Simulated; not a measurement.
# Cs2Lu2Cd2Te6, r2SCAN: a self-consistent calculation at fixed positions

Program: an electronic-structure code (development build), plane waves with its own PAW datasets. The cell is a slab in vacuum. It was generated, and needn't be a real material.

## Input

Lengths are in Å, energies in eV and positions fractional. Keys for the starting density, mixing and convergence are left out.

```yaml
crystal:
  lattice:
    - [11.6183, 0.0, 0.0]
    - [-0.081111, 4.522431, 0.0]
    - [0.0, 0.0, 23.2036136]
  atoms:
    - { symbol: Cs, position: [0.225507, 0.179958, 0.63367775] }
    - { symbol: Cs, position: [0.731541, 0.705897, 0.63206367] }
    - { symbol: Lu, position: [0.498021, 0.202896, 0.45979052] }
    - { symbol: Lu, position: [0.011413, 0.201656, 0.45235319] }
    - { symbol: Cd, position: [0.239167, 0.794947, 0.48829947] }
    - { symbol: Cd, position: [0.745405, 0.68177, 0.42106928] }
    - { symbol: Te, position: [0.455063, 0.720516, 0.53708381] }
    - { symbol: Te, position: [0.955471, 0.669417, 0.36632225] }
    - { symbol: Te, position: [0.533314, 0.667806, 0.37154449] }
    - { symbol: Te, position: [0.054036, 0.734145, 0.52944846] }
    - { symbol: Te, position: [0.261263, 0.170379, 0.40315052] }
    - { symbol: Te, position: [0.750132, 0.137925, 0.50648457] }
kpoints:
  mp_grid: { grid: [2, 4, 1], shift: [0.5, 0.0, 0.0] }
magnetization:
  spin_polarized: false
scf:
  occupations: { method: gaussian, width: 0.0379 }
  lower_state_search: "off"
hamiltonian:
  pseudopotentials: { kind: paw }
  xc: r2scan
efield:
  axis: 3
  dipole_correction: true
basis:
  ecutwfc: 500
```

## Result

- Free energy: -99374.6364 eV per cell, -8281.2197 eV per atom (its zero depends on the PAW datasets)
- Energy extrapolated to zero smearing: -99374.6326 eV per cell
- Valence electrons: 204
- k-points at the start of the run: 4
- Spin: not polarised

Electrons near each atom are the smooth valence density's integral over a sphere (radii in Å: Cs 1.40, Lu 1.40, Cd 1.40, Te 1.40). The spheres may overlap, only waves up to 11 Å⁻¹ are summed, and the values aren't ionic charges.

| Atom | Electrons |
|---|---|
| Cs 1 | 6.67 |
| Cs 2 | 6.68 |
| Lu 3 | 22.78 |
| Lu 4 | 22.76 |
| Cd 5 | 19.04 |
| Cd 6 | 18.73 |
| Te 7 | 14.26 |
| Te 8 | 14.15 |
| Te 9 | 14.16 |
| Te 10 | 14.43 |
| Te 11 | 14.18 |
| Te 12 | 14.20 |

Long-wave Fourier components of the smooth valence density, as its integral over the cell times exp(-iG·r), in electrons:

| h k l | d, Å | Re | Im |
|---|---|---|---|
| 0 0 1 | 23.204 | -178 | -36.7 |
| 1 0 0 | 11.616 | -0.62 | -3.83 |
| 0 0 2 | 11.602 | 116 | 59.4 |
| 1 0 1 | 10.387 | 6.14 | 4.48 |
| 1 0 -1 | 10.387 | -4.31 | 6.32 |
| 1 0 2 | 8.209 | -8.83 | -7.60 |
| 1 0 -2 | 8.209 | 6.30 | -10.3 |
| 0 0 3 | 7.734 | -51.0 | -60.9 |
| 1 0 3 | 6.438 | 7.14 | 10.7 |
| 1 0 -3 | 6.438 | -5.41 | 13.3 |
| 2 0 0 | 5.808 | 15.6 | -7.00 |
| 0 0 4 | 5.801 | 11.3 | 44.8 |
| 2 0 1 | 5.634 | -10.9 | -10.2 |
| 2 0 -1 | 5.634 | -17.6 | 23.5 |

This state isn't known to be the ground state.
